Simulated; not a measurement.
# Ni2Si2Yb, PBE: a self-consistent calculation at fixed positions

Program: an electronic-structure code (development build), plane waves with its own PAW datasets. The cell matches entry 1537821 of the Crystallography Open Database, at 0.996 times its volume per atom.

## Input

Lengths are in Å, energies in eV and positions fractional. Keys for the starting density, mixing and convergence are left out.

```yaml
crystal:
  lattice:
    - [-1.94726151, 1.94726151, 4.74982019]
    - [1.94726151, -1.94726151, 4.74982019]
    - [1.94726151, 1.94726151, -4.74982019]
  atoms:
    - { symbol: Ni, position: [0.75, 0.25, 0.5] }
    - { symbol: Ni, position: [0.25, 0.75, 0.5] }
    - { symbol: Si, position: [0.375, 0.375, 0.0] }
    - { symbol: Si, position: [0.625, 0.625, 0.0] }
    - { symbol: Yb, position: [0.0, 0.0, 0.0] }
kpoints:
  mp_grid: { grid: [5, 5, 6], shift: [0.5, 0.5, 0.5] }
magnetization:
  spin_polarized: true
scf:
  occupations: { method: fermi_dirac, width: 0.1126 }
hamiltonian:
  pseudopotentials: { kind: paw }
  xc: pbe
basis:
  ecutwfc: 420
```

## Result

- Free energy: -26749.8311 eV per cell, -5349.9662 eV per atom (its zero depends on the PAW datasets)
- Energy extrapolated to zero smearing: -26749.7084 eV per cell
- Valence electrons: 68
- k-points at the start of the run: 45
- Spin: collinear, with every site's spin moment under 0.01 μB

Electrons near each atom are the smooth valence density's integral over a sphere (radii in Å: Ni 1.38, Si 1.40, Yb 1.40). The spheres may overlap, only waves up to 11 Å⁻¹ are summed, and the values aren't ionic charges.

| Atom | Electrons |
|---|---|
| Ni 1 | 18.11 |
| Ni 2 | 18.11 |
| Si 3 | 3.83 |
| Si 4 | 3.83 |
| Yb 5 | 22.12 |

Long-wave Fourier components of the smooth valence density, as its integral over the cell times exp(-iG·r), in electrons:

| h k l | d, Å | Re | Im |
|---|---|---|---|
| 1 1 -1 | 4.750 | -11.8 | 0.00 |
| 0 1 0 | 3.603 | 15.7 | 0.00 |
| 0 1 -1 | 3.603 | 15.7 | 0.00 |
| 1 0 0 | 3.603 | 15.7 | 0.00 |
| 1 0 -1 | 3.603 | 15.7 | 0.00 |
| 0 0 1 | 2.754 | -8.92 | 0.00 |
| 1 -1 0 | 2.754 | -8.92 | 0.00 |
| 1 2 -2 | 2.457 | 15.0 | 0.00 |
| 1 2 -1 | 2.457 | 15.0 | 0.00 |
| 2 1 -2 | 2.457 | 15.0 | 0.00 |
| 2 1 -1 | 2.457 | 15.0 | 0.00 |
| 0 2 -1 | 2.382 | 37.8 | 0.00 |
| 1 1 0 | 2.382 | 37.8 | 0.00 |
| 1 1 -2 | 2.382 | 37.8 | 0.00 |

This state isn't known to be the ground state.
